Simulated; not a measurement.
# F4Au2I2, PBE: a self-consistent calculation at fixed positions

Program: an electronic-structure code (development build), plane waves with its own PAW datasets. The cell is a known structure type with other elements put in, at an estimated volume. It was generated, and needn't be a real material.

## Input

Lengths are in Å, energies in eV and positions fractional. Keys for the starting density, mixing and convergence are left out.

```yaml
crystal:
  lattice:
    - [3.500531, 0.0, 0.0]
    - [0.0, 10.856306, 0.0]
    - [0.0, 0.0, 4.09172]
  atoms:
    - { symbol: F, position: [0.5, 0.08158, 0.19745] }
    - { symbol: F, position: [0.5, 0.41842, 0.19745] }
    - { symbol: F, position: [0.5, 0.91842, 0.80255] }
    - { symbol: F, position: [0.5, 0.58158, 0.80255] }
    - { symbol: Au, position: [0.0, 0.0, 0.5] }
    - { symbol: Au, position: [0.0, 0.5, 0.5] }
    - { symbol: I, position: [0.0, 0.25, 0.73103] }
    - { symbol: I, position: [0.0, 0.75, 0.26897] }
kpoints:
  mp_grid: { grid: [5, 2, 5], shift: [0.5, 0.0, 0.0] }
magnetization:
  spin_polarized: false
scf:
  occupations: { method: fermi_dirac }
  lower_state_search: "off"
hamiltonian:
  pseudopotentials: { kind: paw }
  xc: pbe
basis:
  ecutwfc: 420
```

## Result

- Free energy: -44550.1391 eV per cell, -5568.7674 eV per atom (its zero depends on the PAW datasets)
- Energy extrapolated to zero smearing: -44549.9805 eV per cell
- Valence electrons: 100
- k-points at the start of the run: 18
- Spin: not polarised

Electrons near each atom are the smooth valence density's integral over a sphere (radii in Å: F 0.96, Au 1.40, I 1.40). The spheres may overlap, only waves up to 11 Å⁻¹ are summed, and the values aren't ionic charges.

| Atom | Electrons |
|---|---|
| F 1 | 6.58 |
| F 2 | 6.58 |
| F 3 | 6.58 |
| F 4 | 6.58 |
| Au 5 | 17.51 |
| Au 6 | 17.51 |
| I 7 | 14.87 |
| I 8 | 14.87 |

Long-wave Fourier components of the smooth valence density, as its integral over the cell times exp(-iG·r), in electrons:

| h k l | d, Å | Re | Im |
|---|---|---|---|
| 0 2 0 | 5.428 | 17.5 | 0.00 |
| 0 0 1 | 4.092 | -23.5 | 0.00 |
| 0 1 1 | 3.829 | 12.4 | 0.00 |
| 0 1 -1 | 3.829 | -12.4 | 0.00 |
| 1 0 0 | 3.501 | 25.3 | 0.00 |
| 0 2 1 | 3.267 | -18.5 | 0.00 |
| 0 2 -1 | 3.267 | -18.5 | 0.00 |
| 1 2 0 | 2.942 | -8.05 | 0.00 |
| 1 -2 0 | 2.942 | -8.05 | 0.00 |
| 0 4 0 | 2.714 | 30.0 | 0.00 |
| 0 3 1 | 2.711 | -37.4 | 0.00 |
| 0 3 -1 | 2.711 | 37.4 | 0.00 |
| 1 0 1 | 2.660 | -29.6 | 0.00 |
| 1 0 -1 | 2.660 | -29.6 | 0.00 |

This state isn't known to be the ground state.
